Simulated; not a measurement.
# Pd3O7AgBa2, r2SCAN: a self-consistent calculation at fixed positions

Program: an electronic-structure code (development build), plane waves with its own PAW datasets. The cell is a known structure type with other elements put in, then strained and with its atoms displaced. It was generated, and needn't be a real material.

## Input

Lengths are in Å, energies in eV and positions fractional. Keys for the starting density, mixing and convergence are left out.

```yaml
crystal:
  lattice:
    - [3.839338, -0.016749, -0.019241]
    - [-0.016993, 4.014481, 0.001988]
    - [-0.058642, 0.005972, 11.579241]
  atoms:
    - { symbol: Pd, position: [0.021951, 0.989141, 0.004278] }
    - { symbol: O, position: [0.007129, 0.509568, 0.008239] }
    - { symbol: Ag, position: [0.510256, 0.505311, 0.487087] }
    - { symbol: O, position: [0.486004, 0.977131, 0.348107] }
    - { symbol: O, position: [0.505616, 0.998522, 0.646131] }
    - { symbol: O, position: [0.961125, 0.537472, 0.35296] }
    - { symbol: O, position: [0.983699, 0.500267, 0.660329] }
    - { symbol: Pd, position: [0.999552, 0.021285, 0.362281] }
    - { symbol: Pd, position: [0.017547, 0.955531, 0.638783] }
    - { symbol: O, position: [0.01309, 0.029754, 0.173348] }
    - { symbol: O, position: [0.019138, 0.97798, 0.840494] }
    - { symbol: Ba, position: [0.510605, 0.514745, 0.192161] }
    - { symbol: Ba, position: [0.540542, 0.472766, 0.822522] }
kpoints:
  mp_grid: { grid: [5, 5, 2], shift: [0.5, 0.5, 0.5] }
magnetization:
  spin_polarized: false
scf:
  occupations: { method: methfessel_paxton, width: 0.1354 }
  lower_state_search: "off"
hamiltonian:
  pseudopotentials: { kind: paw }
  xc: r2scan
basis:
  ecutwfc: 500
```

## Result

- Free energy: -44465.4291 eV per cell, -3420.4176 eV per atom (its zero depends on the PAW datasets)
- Energy extrapolated to zero smearing: -44465.4241 eV per cell
- Valence electrons: 135
- k-points at the start of the run: 25
- Spin: not polarised

Electrons near each atom are the smooth valence density's integral over a sphere (radii in Å: Pd 1.40, O 0.95, Ag 1.40, Ba 1.40). The spheres may overlap, only waves up to 11 Å⁻¹ are summed, and the values aren't ionic charges.

| Atom | Electrons |
|---|---|
| Pd 1 | 17.79 |
| O 2 | 5.67 |
| Ag 3 | 17.87 |
| O 4 | 5.74 |
| O 5 | 5.69 |
| O 6 | 5.69 |
| O 7 | 5.69 |
| Pd 8 | 17.76 |
| Pd 9 | 17.80 |
| O 10 | 5.66 |
| O 11 | 5.68 |
| Ba 12 | 7.46 |
| Ba 13 | 7.43 |

Long-wave Fourier components of the smooth valence density, as its integral over the cell times exp(-iG·r), in electrons:

| h k l | d, Å | Re | Im |
|---|---|---|---|
| 0 0 1 | 11.579 | -18.0 | -2.63 |
| 0 0 2 | 5.789 | 9.98 | 2.91 |
| 0 1 0 | 4.014 | 20.3 | 5.03 |
| 0 0 3 | 3.860 | 27.0 | -3.69 |
| 1 0 0 | 3.839 | 30.7 | -0.53 |
| 0 1 1 | 3.794 | 3.99 | -1.44 |
| 0 1 -1 | 3.792 | 9.66 | -2.36 |
| 1 0 -1 | 3.655 | 16.4 | -3.84 |
| 1 0 1 | 3.633 | 17.4 | -1.69 |
| 0 1 2 | 3.300 | -5.53 | -1.17 |
| 0 1 -2 | 3.297 | -11.1 | 3.37 |
| 1 0 -2 | 3.215 | 1.78 | 1.34 |
| 1 0 2 | 3.185 | -2.45 | -4.42 |
| 0 0 4 | 2.895 | -12.2 | 3.53 |

This state isn't known to be the ground state.
